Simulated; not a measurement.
# Cs4O8Li2V2, PBE: a self-consistent calculation at fixed positions

Program: an electronic-structure code (development build), plane waves with its own PAW datasets. The cell is disordered. It was generated, and needn't be a real material.

## Input

Lengths are in Å, energies in eV and positions fractional. Keys for the starting density, mixing and convergence are left out.

```yaml
crystal:
  lattice:
    - [6.985122, -1.06362, 1.792808]
    - [-0.023203, 6.560331, -0.422823]
    - [0.78372, -0.641353, 7.775376]
  atoms:
    - { symbol: Cs, position: [0.785435, 0.155482, 0.451889] }
    - { symbol: Cs, position: [0.359415, 0.404088, 0.363605] }
    - { symbol: O, position: [0.621058, 0.461687, 0.002023] }
    - { symbol: O, position: [0.907781, 0.081946, 0.86865] }
    - { symbol: O, position: [0.86455, 0.663936, 0.726219] }
    - { symbol: O, position: [0.703691, 0.217578, 0.918421] }
    - { symbol: O, position: [0.95995, 0.070424, 0.06877] }
    - { symbol: O, position: [0.480517, 0.916201, 0.799423] }
    - { symbol: Li, position: [0.658709, 0.614853, 0.58066] }
    - { symbol: Li, position: [0.938884, 0.529891, 0.923181] }
    - { symbol: Cs, position: [0.19926, 0.820568, 0.144324] }
    - { symbol: Cs, position: [0.315123, 0.293662, 0.856695] }
    - { symbol: O, position: [0.75677, 0.343602, 0.138165] }
    - { symbol: O, position: [0.469134, 0.822557, 0.563915] }
    - { symbol: V, position: [0.108677, 0.952589, 0.592776] }
    - { symbol: V, position: [0.690789, 0.815001, 0.01139] }
kpoints:
  mp_grid: { grid: [3, 3, 3], shift: [0.5, 0.0, 0.5] }
magnetization:
  spin_polarized: false
scf:
  occupations: { method: fermi_dirac }
  lower_state_search: "off"
hamiltonian:
  pseudopotentials: { kind: paw }
  xc: pbe
basis:
  ecutwfc: 420
```

## Result

- Free energy: -33435.3170 eV per cell, -2089.7073 eV per atom (its zero depends on the PAW datasets)
- Energy extrapolated to zero smearing: -33434.8981 eV per cell
- Valence electrons: 116
- k-points at the start of the run: 14
- Spin: not polarised

Electrons near each atom are the smooth valence density's integral over a sphere (radii in Å: Cs 1.40, O 0.95, Li 1.40, V 1.40). The spheres may overlap, only waves up to 11 Å⁻¹ are summed, and the values aren't ionic charges.

| Atom | Electrons |
|---|---|
| Cs 1 | 6.71 |
| Cs 2 | 6.71 |
| O 3 | 5.44 |
| O 4 | 5.42 |
| O 5 | 5.45 |
| O 6 | 5.32 |
| O 7 | 5.42 |
| O 8 | 5.35 |
| Li 9 | 2.58 |
| Li 10 | 2.78 |
| Cs 11 | 6.72 |
| Cs 12 | 6.72 |
| O 13 | 5.36 |
| O 14 | 5.36 |
| V 15 | 11.60 |
| V 16 | 11.56 |

Long-wave Fourier components of the smooth valence density, as its integral over the cell times exp(-iG·r), in electrons:

| h k l | d, Å | Re | Im |
|---|---|---|---|
| 0 0 1 | 7.307 | 18.4 | 14.2 |
| 1 0 0 | 6.773 | -0.48 | 17.3 |
| 0 1 0 | 6.455 | 17.7 | 2.32 |
| 1 0 1 | 6.090 | -3.59 | 21.8 |
| 0 1 -1 | 5.083 | 3.32 | -14.4 |
| 1 -1 0 | 4.988 | 9.85 | -0.61 |
| 1 -1 1 | 4.919 | 5.77 | 7.29 |
| 0 1 1 | 4.624 | -10.1 | 4.97 |
| 1 1 0 | 4.410 | 16.2 | -8.05 |
| 1 0 -1 | 4.300 | 0.05 | 19.5 |
| 1 1 1 | 4.062 | 1.26 | -10.8 |
| 1 0 2 | 3.791 | -5.34 | 4.61 |
| 0 0 2 | 3.654 | 19.8 | -5.33 |
| 1 -1 -1 | 3.615 | -1.29 | 1.15 |

This state isn't known to be the ground state.
